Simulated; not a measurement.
# Ce2Fe2Si4, PBE: a self-consistent calculation at fixed positions

Program: an electronic-structure code (development build), plane waves with its own PAW datasets. The cell is a known structure type with other elements put in, then strained and with its atoms displaced. It was generated, and needn't be a real material.

## Input

Lengths are in Å, energies in eV and positions fractional. Keys for the starting density, mixing and convergence are left out.

```yaml
crystal:
  lattice:
    - [4.165692, -0.009596, -0.026702]
    - [2.102754, -8.627993, -0.01677]
    - [0.026203, -0.001617, -4.10147]
  atoms:
    - { symbol: Ce, position: [0.074712, 0.803311, 0.776292] }
    - { symbol: Ce, position: [0.885459, 0.204818, 0.229175] }
    - { symbol: Fe, position: [0.716792, 0.496256, 0.757987] }
    - { symbol: Fe, position: [0.242869, 0.509897, 0.260588] }
    - { symbol: Si, position: [0.474056, 0.07402, 0.732723] }
    - { symbol: Si, position: [0.515076, 0.931412, 0.235688] }
    - { symbol: Si, position: [0.327219, 0.346755, 0.728015] }
    - { symbol: Si, position: [0.69699, 0.639599, 0.260907] }
kpoints:
  mp_grid: { grid: [5, 2, 5], shift: [0.5, 0.5, 0.5] }
magnetization:
  spin_polarized: false
scf:
  occupations: { method: fermi_dirac }
  lower_state_search: "off"
hamiltonian:
  pseudopotentials: { kind: paw }
  xc: pbe
basis:
  ecutwfc: 420
```

## Result

- Free energy: -24659.9019 eV per cell, -3082.4877 eV per atom (its zero depends on the PAW datasets)
- Energy extrapolated to zero smearing: -24659.6703 eV per cell
- Valence electrons: 72
- k-points at the start of the run: 25
- Spin: not polarised

Electrons near each atom are the smooth valence density's integral over a sphere (radii in Å: Ce 1.40, Fe 1.40, Si 1.40). The spheres may overlap, only waves up to 11 Å⁻¹ are summed, and the values aren't ionic charges.

| Atom | Electrons |
|---|---|
| Ce 1 | 9.33 |
| Ce 2 | 9.33 |
| Fe 3 | 15.76 |
| Fe 4 | 15.78 |
| Si 5 | 3.60 |
| Si 6 | 3.53 |
| Si 7 | 3.60 |
| Si 8 | 3.61 |

Long-wave Fourier components of the smooth valence density, as its integral over the cell times exp(-iG·r), in electrons:

| h k l | d, Å | Re | Im |
|---|---|---|---|
| 0 1 0 | 8.623 | -22.1 | 0.14 |
| 0 2 0 | 4.312 | 16.6 | -0.64 |
| 0 0 1 | 4.101 | 1.38 | -0.05 |
| 1 1 0 | 4.053 | 8.23 | 1.45 |
| 1 0 0 | 4.045 | 3.56 | 1.15 |
| 0 1 1 | 3.705 | -5.29 | 0.74 |
| 0 1 -1 | 3.703 | 7.24 | 0.05 |
| 1 2 0 | 3.380 | -7.10 | -0.62 |
| 1 -1 0 | 3.366 | -1.69 | -0.80 |
| 0 2 1 | 2.973 | -8.63 | 0.50 |
| 0 2 -1 | 2.970 | 6.20 | 0.26 |
| 1 1 1 | 2.901 | 15.9 | 0.67 |
| 1 0 1 | 2.898 | -14.5 | -0.98 |
| 0 3 0 | 2.874 | -26.5 | 2.04 |

This state isn't known to be the ground state.
